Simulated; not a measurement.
# O4Zr2, a composed functional: a self-consistent calculation at fixed positions

Program: an electronic-structure code (development build), plane waves with its own PAW datasets. The cell is strained, with displaced atoms. It was generated, and needn't be a real material.

## Input

Lengths are in Å, energies in eV and positions fractional. Keys for the starting density, mixing and convergence are left out.

```yaml
crystal:
  lattice:
    - [3.60405076, -0.02644616, -0.05316779]
    - [-0.02644616, 3.52635286, -0.00803808]
    - [-0.07670777, -0.01159693, 5.15330354]
  atoms:
    - { symbol: O, position: [0.00042637, 0.51093637, 0.05252369] }
    - { symbol: O, position: [0.00705434, 0.4898092, 0.55995202] }
    - { symbol: O, position: [0.49935231, 0.97987252, 0.44409328] }
    - { symbol: O, position: [0.48737863, 0.97009771, 0.94893313] }
    - { symbol: Zr, position: [0.97985697, 0.9827029, 0.00478466] }
    - { symbol: Zr, position: [0.46635838, 0.48813303, 0.49627666] }
kpoints:
  mp_grid: { grid: [3, 3, 2], shift: [0, 0, 0] }
magnetization:
  spin_polarized: false
scf:
  occupations: { method: fermi_dirac, width: 0.0369 }
hamiltonian:
  pseudopotentials: { kind: paw }
  xc:
    exchange: pbe
    correlation: pbe
    exx: { coeff: 0.315, omega: 0.12 }
basis:
  ecutwfc: 420
```

## Result

The hybrid ran on the mesh above. Its free energy and density were then corrected to a 5×5×4 mesh, by adding the change that a PBE run showed between the two meshes.

- Free energy: -10643.1261 eV per cell, -1773.8543 eV per atom (its zero depends on the PAW datasets)
- Valence electrons: 48
- k-points at the start of the run: 10
- Spin: not polarised

Electrons near each atom are the smooth valence density's integral over a sphere (radii in Å: O 0.95, Zr 1.40). The spheres may overlap, only waves up to 11 Å⁻¹ are summed, and the values aren't ionic charges.

| Atom | Electrons |
|---|---|
| O 1 | 6.16 |
| O 2 | 6.09 |
| O 3 | 6.12 |
| O 4 | 6.06 |
| Zr 5 | 12.13 |
| Zr 6 | 12.14 |

Long-wave Fourier components of the smooth valence density, as its integral over the cell times exp(-iG·r), in electrons:

| h k l | d, Å | Re | Im |
|---|---|---|---|
| 0 0 1 | 5.152 | 0.15 | -0.38 |
| 1 0 0 | 3.603 | 0.09 | -1.27 |
| 0 1 0 | 3.526 | -0.12 | 1.85 |
| 1 0 -1 | 2.994 | 11.5 | 1.56 |
| 0 1 -1 | 2.916 | 11.2 | 2.25 |
| 1 0 1 | 2.912 | 11.5 | 2.08 |
| 0 1 1 | 2.903 | 11.4 | 1.50 |
| 0 0 2 | 2.576 | 23.0 | -0.28 |
| 1 -1 0 | 2.539 | -6.80 | 1.86 |
| 1 1 0 | 2.501 | -6.94 | 1.04 |
| 1 -1 -1 | 2.293 | 0.12 | -0.88 |
| 1 1 -1 | 2.272 | -0.24 | -0.13 |
| 1 -1 1 | 2.262 | -0.29 | -1.37 |
| 1 1 1 | 2.229 | 0.34 | -0.56 |

This state isn't known to be the ground state.
